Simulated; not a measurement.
# Pt9S12Cs6, PBE: a self-consistent calculation at fixed positions

Program: an electronic-structure code (development build), plane waves with its own PAW datasets. The cell is a slab in vacuum. It was generated, and needn't be a real material.

## Input

Lengths are in Å, energies in eV and positions fractional. Keys for the starting density, mixing and convergence are left out.

```yaml
crystal:
  lattice:
    - [10.764509, 0.0, 0.0]
    - [5.214292, 9.297161, 0.0]
    - [0.0, 0.0, 23.15649456]
  atoms:
    - { symbol: Pt, position: [0.908422, 0.951332, 0.36706765] }
    - { symbol: Pt, position: [0.548239, 0.533234, 0.46506615] }
    - { symbol: Pt, position: [0.169177, 0.147118, 0.55608019] }
    - { symbol: S, position: [0.766183, 0.448154, 0.41323246] }
    - { symbol: S, position: [0.384876, 0.06488, 0.51346358] }
    - { symbol: S, position: [0.013151, 0.64179, 0.6217653] }
    - { symbol: S, position: [0.697895, 0.050607, 0.41935548] }
    - { symbol: S, position: [0.327604, 0.649937, 0.49941287] }
    - { symbol: S, position: [0.951412, 0.25323, 0.60403458] }
    - { symbol: S, position: [0.024808, 0.696728, 0.41215903] }
    - { symbol: S, position: [0.689235, 0.325742, 0.50573676] }
    - { symbol: S, position: [0.240701, 0.933187, 0.60129383] }
    - { symbol: S, position: [0.4392, 0.77013, 0.4268727] }
    - { symbol: S, position: [0.027505, 0.411459, 0.51789467] }
    - { symbol: S, position: [0.654336, 0.025734, 0.63293235] }
    - { symbol: Pt, position: [0.247523, 0.742674, 0.41559688] }
    - { symbol: Pt, position: [0.879396, 0.310436, 0.5220844] }
    - { symbol: Pt, position: [0.452907, 0.981383, 0.61359307] }
    - { symbol: Pt, position: [0.728911, 0.260026, 0.40919279] }
    - { symbol: Pt, position: [0.350653, 0.860523, 0.49855539] }
    - { symbol: Pt, position: [0.963206, 0.461346, 0.62494035] }
    - { symbol: Cs, position: [0.346016, 0.361211, 0.4072992] }
    - { symbol: Cs, position: [0.972823, 0.938501, 0.53925776] }
    - { symbol: Cs, position: [0.609709, 0.560611, 0.62043939] }
    - { symbol: Cs, position: [0.114696, 0.162066, 0.40718407] }
    - { symbol: Cs, position: [0.716564, 0.770475, 0.52291885] }
    - { symbol: Cs, position: [0.381001, 0.350015, 0.59388539] }
kpoints:
  mp_grid: { grid: [2, 2, 1], shift: [0.0, 0.5, 0.0] }
magnetization:
  spin_polarized: false
scf:
  occupations: { method: fermi_dirac, width: 0.0749 }
  lower_state_search: "off"
hamiltonian:
  pseudopotentials: { kind: paw }
  xc: pbe
efield:
  axis: 3
  dipole_correction: true
basis:
  ecutwfc: 420
```

## Result

- Free energy: -157559.8128 eV per cell, -5835.5486 eV per atom (its zero depends on the PAW datasets)
- Energy extrapolated to zero smearing: -157559.6532 eV per cell
- Valence electrons: 288
- k-points at the start of the run: 2
- Spin: not polarised

Electrons near each atom are the smooth valence density's integral over a sphere (radii in Å: Pt 1.40, S 1.32, Cs 1.40). The spheres may overlap, only waves up to 11 Å⁻¹ are summed, and the values aren't ionic charges.

| Atom | Electrons |
|---|---|
| Pt 1 | 16.73 |
| Pt 2 | 17.41 |
| Pt 3 | 17.24 |
| S 4 | 5.45 |
| S 5 | 5.48 |
| S 6 | 5.25 |
| S 7 | 5.29 |
| S 8 | 5.79 |
| S 9 | 5.97 |
| S 10 | 5.07 |
| S 11 | 6.16 |
| S 12 | 5.37 |
| S 13 | 6.34 |
| S 14 | 5.30 |
| S 15 | 5.09 |
| Pt 16 | 17.15 |
| Pt 17 | 17.77 |
| Pt 18 | 16.78 |
| Pt 19 | 17.09 |
| Pt 20 | 17.59 |
| Pt 21 | 17.00 |
| Cs 22 | 6.68 |
| Cs 23 | 6.70 |
| Cs 24 | 6.69 |
| Cs 25 | 6.70 |
| Cs 26 | 6.71 |
| Cs 27 | 6.69 |

Long-wave Fourier components of the smooth valence density, as its integral over the cell times exp(-iG·r), in electrons:

| h k l | d, Å | Re | Im |
|---|---|---|---|
| 0 0 1 | 23.157 | -246 | 6.99 |
| 0 0 2 | 11.578 | 141 | -7.00 |
| 1 0 0 | 9.389 | 6.85 | -2.52 |
| 0 1 0 | 9.297 | 9.25 | -12.8 |
| 1 1 0 | 9.243 | 31.2 | -54.5 |
| 1 0 1 | 8.701 | 6.25 | 4.26 |
| 1 0 -1 | 8.701 | -9.34 | 7.13 |
| 0 1 1 | 8.628 | 3.57 | 6.40 |
| 0 1 -1 | 8.628 | -15.0 | 16.4 |
| 1 1 1 | 8.584 | -5.48 | 4.32 |
| 1 1 -1 | 8.584 | -56.4 | 104 |
| 0 0 3 | 7.719 | -29.1 | -0.67 |
| 1 0 2 | 7.292 | -23.0 | -15.0 |
| 1 0 -2 | 7.292 | 2.35 | -8.89 |

This state isn't known to be the ground state.
